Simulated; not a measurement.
# Mo2Zr2SiB, ωPBEh: a self-consistent calculation at fixed positions

Program: an electronic-structure code (development build), plane waves with its own PAW datasets. The cell is a crystal's, with a point defect. It was generated, and needn't be a real material.

## Input

Lengths are in Å, energies in eV and positions fractional. Keys for the starting density, mixing and convergence are left out.

```yaml
crystal:
  lattice:
    - [3.584877, 0.061504, 0.007038]
    - [0.061504, 3.689759, 0.006438]
    - [0.013736, 0.012567, 7.148368]
  atoms:
    - { symbol: Mo, position: [0.017953, 0.028761, 0.998746] }
    - { symbol: Mo, position: [0.488959, 0.553619, 0.98002] }
    - { symbol: Zr, position: [0.427528, 0.022955, 0.640313] }
    - { symbol: Zr, position: [0.972467, 0.510231, 0.378084] }
    - { symbol: Si, position: [0.446325, 0.056726, 0.227942] }
    - { symbol: B, position: [0.004621, 0.524406, 0.705208] }
kpoints:
  mp_grid: { grid: [3, 3, 2], shift: [0, 0, 0] }
magnetization:
  spin_polarized: false
scf:
  occupations: { method: fermi_dirac }
hamiltonian:
  pseudopotentials: { kind: paw }
  xc: wpbeh
basis:
  ecutwfc: 420
```

## Result

The hybrid ran on the mesh above. Its free energy and density were then corrected to a 5×5×3 mesh, by adding the change that a PBE run showed between the two meshes.

- Free energy: -19076.7917 eV per cell, -3179.4653 eV per atom (its zero depends on the PAW datasets)
- Valence electrons: 59
- k-points at the start of the run: 10
- Spin: not polarised

Electrons near each atom are the smooth valence density's integral over a sphere (radii in Å: Mo 1.40, Zr 1.40, Si 1.40, B 1.15). The spheres may overlap, only waves up to 11 Å⁻¹ are summed, and the values aren't ionic charges.

| Atom | Electrons |
|---|---|
| Mo 1 | 13.14 |
| Mo 2 | 13.00 |
| Zr 3 | 10.08 |
| Zr 4 | 10.12 |
| Si 5 | 4.08 |
| B 6 | 2.72 |

Long-wave Fourier components of the smooth valence density, as its integral over the cell times exp(-iG·r), in electrons:

| h k l | d, Å | Re | Im |
|---|---|---|---|
| 0 0 1 | 7.148 | 10.4 | 1.82 |
| 0 1 0 | 3.688 | 0.15 | 0.48 |
| 1 0 0 | 3.583 | 0.82 | -4.28 |
| 0 0 2 | 3.574 | 13.7 | 0.99 |
| 0 1 1 | 3.282 | 1.59 | 7.17 |
| 0 1 -1 | 3.273 | 1.73 | -4.31 |
| 1 0 1 | 3.208 | 1.14 | -7.60 |
| 1 0 -1 | 3.199 | -4.07 | 6.38 |
| 1 1 0 | 2.615 | 1.26 | -5.49 |
| 0 1 2 | 2.571 | -1.83 | -9.22 |
| 0 1 -2 | 2.562 | 1.10 | 11.5 |
| 1 0 2 | 2.535 | -1.93 | 6.33 |
| 1 -1 0 | 2.528 | 2.24 | -1.33 |
| 1 0 -2 | 2.526 | 3.66 | -7.33 |

This state isn't known to be the ground state.
